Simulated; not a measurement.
# Ir4Cr2, PBE: a self-consistent calculation at fixed positions

Program: an electronic-structure code (development build), plane waves with its own PAW datasets. The cell is a known structure type with other elements put in, then strained and with its atoms displaced. It was generated, and needn't be a real material.

## Input

Lengths are in Å, energies in eV and positions fractional. Keys for the starting density, mixing and convergence are left out.

```yaml
crystal:
  lattice:
    - [-0.012495, 3.402293, 3.389994]
    - [3.39263, 0.003528, 3.37397]
    - [3.401156, 3.394797, -0.004998]
  atoms:
    - { symbol: Ir, position: [0.637117, 0.610661, 0.641128], spin: 1, spin_axis: [1.0, 0.0, 0.0] }
    - { symbol: Ir, position: [0.120998, 0.60544, 0.642721], spin: 1, spin_axis: [-0.5, 0.86602, 0.0] }
    - { symbol: Ir, position: [0.613616, 0.625896, 0.136854], spin: 1, spin_axis: [-0.49999, -0.86603, 0.0] }
    - { symbol: Ir, position: [0.634757, 0.141629, 0.607013], spin: 1, spin_axis: [1.0, 1.0e-05, 0.0] }
    - { symbol: Cr, position: [0.979833, 0.001334, 0.009633], spin: 3, spin_axis: [-0.50002, 0.86602, 0.0] }
    - { symbol: Cr, position: [0.243592, 0.263543, 0.26961], spin: 3, spin_axis: [-0.49998, -0.86604, 0.0] }
kpoints:
  mp_grid: { grid: [5, 5, 5], shift: [0.5, 0.5, 0.5] }
magnetization:
  noncollinear: true
  spin_orbit: false
scf:
  occupations: { method: methfessel_paxton, width: 0.1563 }
hamiltonian:
  pseudopotentials: { kind: paw }
  xc: pbe
basis:
  ecutwfc: 420
```

## Result

- Free energy: -54491.0004 eV per cell, -9081.8334 eV per atom (its zero depends on the PAW datasets)
- Energy extrapolated to zero smearing: -54491.0019 eV per cell
- Valence electrons: 96
- k-points at the start of the run: 63
- Spin: spinor wavefunctions
- Total spin moment of the cell: about (0.0, 0.0, 0.0) μB

Electrons near each atom are the smooth valence density's integral over a sphere (radii in Å: Ir 1.40, Cr 1.40). The spheres may overlap, only waves up to 11 Å⁻¹ are summed, and the values aren't ionic charges. The spin moments are the program's own, under a smooth weight round each atom that overlaps its neighbours', so an atom can show some of a neighbour's spin and they needn't add up to the total.

| Atom | Electrons | Spin moment (x, y, z), μB |
|---|---|---|
| Ir 1 | 17.08 | 0.00, 0.01, 0.00 |
| Ir 2 | 17.04 | 0.00, 0.00, 0.00 |
| Ir 3 | 17.06 | 0.00, 0.00, 0.00 |
| Ir 4 | 17.08 | 0.00, -0.01, 0.00 |
| Cr 5 | 13.43 | -0.02, 2.00, 0.00 |
| Cr 6 | 13.45 | 0.02, -1.99, 0.00 |

Long-wave Fourier components of the smooth valence density, as its integral over the cell times exp(-iG·r), in electrons:

| h k l | d, Å | Re | Im |
|---|---|---|---|
| 1 0 0 | 3.934 | -5.24 | 8.57 |
| 0 0 1 | 3.922 | -7.45 | 5.94 |
| 1 1 1 | 3.915 | -4.08 | -6.50 |
| 0 1 0 | 3.909 | -9.99 | 3.61 |
| 0 1 1 | 3.403 | 1.00 | 1.37 |
| 1 0 1 | 3.397 | -0.39 | 1.67 |
| 1 1 0 | 3.384 | 1.02 | 1.41 |
| 1 0 -1 | 2.407 | 15.5 | -0.56 |
| 1 -1 0 | 2.405 | 15.5 | 1.79 |
| 1 1 2 | 2.403 | 15.5 | -0.31 |
| 2 1 1 | 2.401 | 15.6 | 0.84 |
| 0 1 -1 | 2.394 | 15.5 | 5.07 |
| 1 2 1 | 2.392 | 15.4 | 0.72 |
| 1 -1 -1 | 2.055 | 12.7 | 17.0 |

This state isn't known to be the ground state.
